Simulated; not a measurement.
# Sb6O4Li2, r2SCAN: a self-consistent calculation at fixed positions

Program: an electronic-structure code (development build), plane waves with its own PAW datasets. The cell is a known structure type with other elements put in, at an estimated volume, with no exact symmetry. It was generated, and needn't be a real material.

## Input

Lengths are in Å, energies in eV and positions fractional. Keys for the starting density, mixing and convergence are left out.

```yaml
crystal:
  lattice:
    - [-0.01195157, 0.00890561, 6.45423106]
    - [6.78783896, 0.00267431, -0.01253936]
    - [3.40212167, 5.60249705, -3.2256082]
  atoms:
    - { symbol: Sb, position: [0.516479, 0.978182, 0.515769] }
    - { symbol: Sb, position: [0.005202, 0.964132, 0.500792] }
    - { symbol: Sb, position: [0.985191, 0.503877, 0.495456] }
    - { symbol: Sb, position: [0.516146, 0.493289, 0.499244] }
    - { symbol: O, position: [0.109441, 0.237726, 0.187962] }
    - { symbol: O, position: [0.907925, 0.76676, 0.818015] }
    - { symbol: O, position: [0.408275, 0.385112, 0.820308] }
    - { symbol: O, position: [0.590388, 0.57891, 0.185526] }
    - { symbol: Sb, position: [0.978883, 0.019987, 0.974431] }
    - { symbol: Sb, position: [0.519357, 0.98562, 0.99116] }
    - { symbol: Li, position: [0.2639, 0.497343, 0.006919] }
    - { symbol: Li, position: [0.763934, 0.491583, 0.01289] }
kpoints:
  mp_grid: { grid: [3, 3, 3], shift: [0.5, 0.0, 0.0] }
magnetization:
  spin_polarized: false
scf:
  occupations: { method: fermi_dirac }
  lower_state_search: "off"
hamiltonian:
  pseudopotentials: { kind: paw }
  xc: r2scan
basis:
  ecutwfc: 500
```

## Result

- Free energy: -41675.8958 eV per cell, -3472.9913 eV per atom (its zero depends on the PAW datasets)
- Energy extrapolated to zero smearing: -41675.8313 eV per cell
- Valence electrons: 120
- k-points at the start of the run: 14
- Spin: not polarised

Electrons near each atom are the smooth valence density's integral over a sphere (radii in Å: Sb 1.40, O 0.95, Li 1.40). The spheres may overlap, only waves up to 11 Å⁻¹ are summed, and the values aren't ionic charges.

| Atom | Electrons |
|---|---|
| Sb 1 | 12.85 |
| Sb 2 | 12.85 |
| Sb 3 | 12.87 |
| Sb 4 | 12.86 |
| O 5 | 5.51 |
| O 6 | 5.55 |
| O 7 | 5.52 |
| O 8 | 5.57 |
| Sb 9 | 12.83 |
| Sb 10 | 12.86 |
| Li 11 | 2.65 |
| Li 12 | 2.58 |

Long-wave Fourier components of the smooth valence density, as its integral over the cell times exp(-iG·r), in electrons:

| h k l | d, Å | Re | Im |
|---|---|---|---|
| 0 1 1 | 5.809 | 12.6 | 0.31 |
| 0 1 0 | 5.804 | 11.5 | 2.57 |
| 0 0 1 | 5.606 | -11.2 | 3.06 |
| 1 0 0 | 5.600 | -0.33 | 5.86 |
| 1 0 -1 | 5.587 | 0.34 | -0.53 |
| 1 -1 -1 | 4.686 | 0.15 | 7.92 |
| 1 1 0 | 4.669 | -1.60 | 1.65 |
| 1 -1 0 | 3.598 | 15.9 | 0.61 |
| 1 -1 -2 | 3.593 | -16.3 | -1.15 |
| 1 1 1 | 3.592 | -16.3 | 0.66 |
| 1 1 -1 | 3.583 | 15.5 | 0.75 |
| 0 2 1 | 3.394 | -26.3 | -6.17 |
| 0 1 2 | 3.275 | 16.1 | 5.85 |
| 0 1 -1 | 3.273 | 16.0 | -8.25 |

This state isn't known to be the ground state.
